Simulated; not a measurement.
# Ca4Sb4Cu4, r2SCAN +U: a self-consistent calculation at fixed positions

Program: an electronic-structure code (development build), plane waves with its own PAW datasets. The cell is a slab in vacuum. It was generated, and needn't be a real material.

## Input

Lengths are in Å, energies in eV and positions fractional. Keys for the starting density, mixing and convergence are left out.

```yaml
crystal:
  lattice:
    - [9.399418, 0.0, 0.0]
    - [-1.279018, 4.329531, 0.0]
    - [0.0, 0.0, 22.73105852]
  atoms:
    - { symbol: Ca, position: [0.048638, 0.901741, 0.39019165] }
    - { symbol: Ca, position: [0.222228, 0.489962, 0.53379086] }
    - { symbol: Ca, position: [0.628207, 0.678156, 0.46086337] }
    - { symbol: Ca, position: [0.801705, 0.310914, 0.61398227] }
    - { symbol: Sb, position: [0.781297, 0.281887, 0.37393771] }
    - { symbol: Sb, position: [0.949669, 0.864981, 0.52343063] }
    - { symbol: Sb, position: [0.310952, 0.517559, 0.40583364] }
    - { symbol: Sb, position: [0.483829, 0.119844, 0.5476167] }
    - { symbol: Cu, position: [0.372691, 0.071585, 0.45150336] }
    - { symbol: Cu, position: [0.549194, 0.666943, 0.59356637] }
    - { symbol: Cu, position: [0.903428, 0.332691, 0.47649059] }
    - { symbol: Cu, position: [0.083295, 0.912775, 0.62606229] }
kpoints:
  mp_grid: { grid: [2, 4, 1], shift: [0.0, 0.5, 0.0] }
magnetization:
  spin_polarized: false
scf:
  occupations: { method: fermi_dirac }
  lower_state_search: "off"
hamiltonian:
  pseudopotentials: { kind: paw }
  xc: r2scan
  hubbard:
    projectors: all-electron-ortho-atomic
    sites: [{ species: Cu, l: d, u_eff: 5.76 }]
efield:
  axis: 3
  dipole_correction: true
basis:
  ecutwfc: 500
```

## Result

- Free energy: -59809.4494 eV per cell, -4984.1208 eV per atom (its zero depends on the PAW datasets)
- Energy extrapolated to zero smearing: -59809.3460 eV per cell
- Valence electrons: 176
- k-points at the start of the run: 4
- Spin: not polarised

Electrons near each atom are the smooth valence density's integral over a sphere (radii in Å: Ca 1.40, Sb 1.40, Cu 1.40). The spheres may overlap, only waves up to 11 Å⁻¹ are summed, and the values aren't ionic charges.

| Atom | Electrons |
|---|---|
| Ca 1 | 8.35 |
| Ca 2 | 8.42 |
| Ca 3 | 8.40 |
| Ca 4 | 8.32 |
| Sb 5 | 13.08 |
| Sb 6 | 13.30 |
| Sb 7 | 13.26 |
| Sb 8 | 13.32 |
| Cu 9 | 18.74 |
| Cu 10 | 18.46 |
| Cu 11 | 18.66 |
| Cu 12 | 18.20 |

Eigenvalues of the Hubbard occupation matrices (for one spin):

- Cu 9 3d: 0.98 0.98 0.99 0.99 0.99
- Cu 10 3d: 0.98 0.99 1.00 1.00 1.00
- Cu 11 3d: 0.97 0.98 0.99 0.99 0.99
- Cu 12 3d: 0.99 1.00 1.00 1.00 1.00

Long-wave Fourier components of the smooth valence density, as its integral over the cell times exp(-iG·r), in electrons:

| h k l | d, Å | Re | Im |
|---|---|---|---|
| 0 0 1 | 22.731 | -151 | 2.99 |
| 0 0 2 | 11.366 | 90.8 | -3.71 |
| 1 0 0 | 9.014 | 4.26 | 0.77 |
| 1 0 1 | 8.380 | -1.32 | 0.67 |
| 1 0 -1 | 8.380 | -0.58 | -0.15 |
| 0 0 3 | 7.577 | -23.8 | 0.80 |
| 1 0 2 | 7.063 | -2.20 | -1.06 |
| 1 0 -2 | 7.063 | -8.97 | -3.15 |
| 1 0 3 | 5.800 | -0.56 | -2.05 |
| 1 0 -3 | 5.800 | 16.5 | 6.50 |
| 0 0 4 | 5.683 | -21.2 | 5.36 |
| 1 0 4 | 4.807 | 11.2 | 7.83 |
| 1 0 -4 | 4.807 | -12.8 | -6.06 |
| 0 0 5 | 4.546 | 32.4 | -12.5 |

This state isn't known to be the ground state.
